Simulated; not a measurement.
# Sc2O2Br2, r2SCAN: a self-consistent calculation at fixed positions

Program: an electronic-structure code (development build), plane waves with its own PAW datasets. The cell is a known structure type with other elements put in, then strained and with its atoms displaced. It was generated, and needn't be a real material.

## Input

Lengths are in Å, energies in eV and positions fractional. Keys for the starting density, mixing and convergence are left out.

```yaml
crystal:
  lattice:
    - [3.826785, 0.110774, 0.024085]
    - [0.110774, 3.999039, 0.079032]
    - [0.04276, 0.140313, 7.018231]
  atoms:
    - { symbol: Sc, position: [0.036916, 0.507498, 0.176569] }
    - { symbol: Sc, position: [0.464024, 0.959903, 0.865804] }
    - { symbol: O, position: [0.964286, 0.977827, 0.011145] }
    - { symbol: O, position: [0.526086, 0.530048, 0.014948] }
    - { symbol: Br, position: [0.032547, 0.486421, 0.636176] }
    - { symbol: Br, position: [0.576568, 0.96475, 0.343076] }
kpoints:
  mp_grid: { grid: [5, 5, 3], shift: [0.5, 0.5, 0.0] }
magnetization:
  spin_polarized: false
scf:
  occupations: { method: fermi_dirac }
  lower_state_search: "off"
hamiltonian:
  pseudopotentials: { kind: paw }
  xc: r2scan
basis:
  ecutwfc: 500
```

## Result

- Free energy: -11014.8961 eV per cell, -1835.8160 eV per atom (its zero depends on the PAW datasets)
- Energy extrapolated to zero smearing: -11014.8961 eV per cell
- Valence electrons: 48
- k-points at the start of the run: 38
- Spin: not polarised

Electrons near each atom are the smooth valence density's integral over a sphere (radii in Å: Sc 1.40, O 0.95, Br 1.40). The spheres may overlap, only waves up to 11 Å⁻¹ are summed, and the values aren't ionic charges.

| Atom | Electrons |
|---|---|
| Sc 1 | 9.38 |
| Sc 2 | 9.56 |
| O 3 | 5.70 |
| O 4 | 5.72 |
| Br 5 | 6.13 |
| Br 6 | 6.19 |

Long-wave Fourier components of the smooth valence density, as the integral over the cell of the density times exp(-iG·r), in electrons:

| h k l | d, Å | Re | Im |
|---|---|---|---|
| 0 0 1 | 7.014 | 14.9 | -2.82 |
| 0 1 0 | 3.992 | -0.28 | 4.57 |
| 1 0 0 | 3.822 | 0.32 | -0.30 |
| 0 1 1 | 3.529 | 1.97 | 8.22 |
| 0 0 2 | 3.507 | 2.99 | -0.53 |
| 0 1 -1 | 3.412 | 1.75 | -2.81 |
| 1 0 1 | 3.371 | -0.20 | -5.72 |
| 1 0 -1 | 3.341 | -3.83 | 5.18 |
| 1 1 0 | 2.842 | -7.74 | -0.10 |
| 0 1 2 | 2.687 | 0.69 | 15.5 |
| 1 -1 0 | 2.686 | -6.65 | 3.74 |
| 1 1 1 | 2.667 | 8.34 | -0.86 |
| 1 1 -1 | 2.601 | 1.08 | -2.05 |
| 1 0 2 | 2.598 | -3.11 | -11.1 |

This state isn't known to be the ground state.
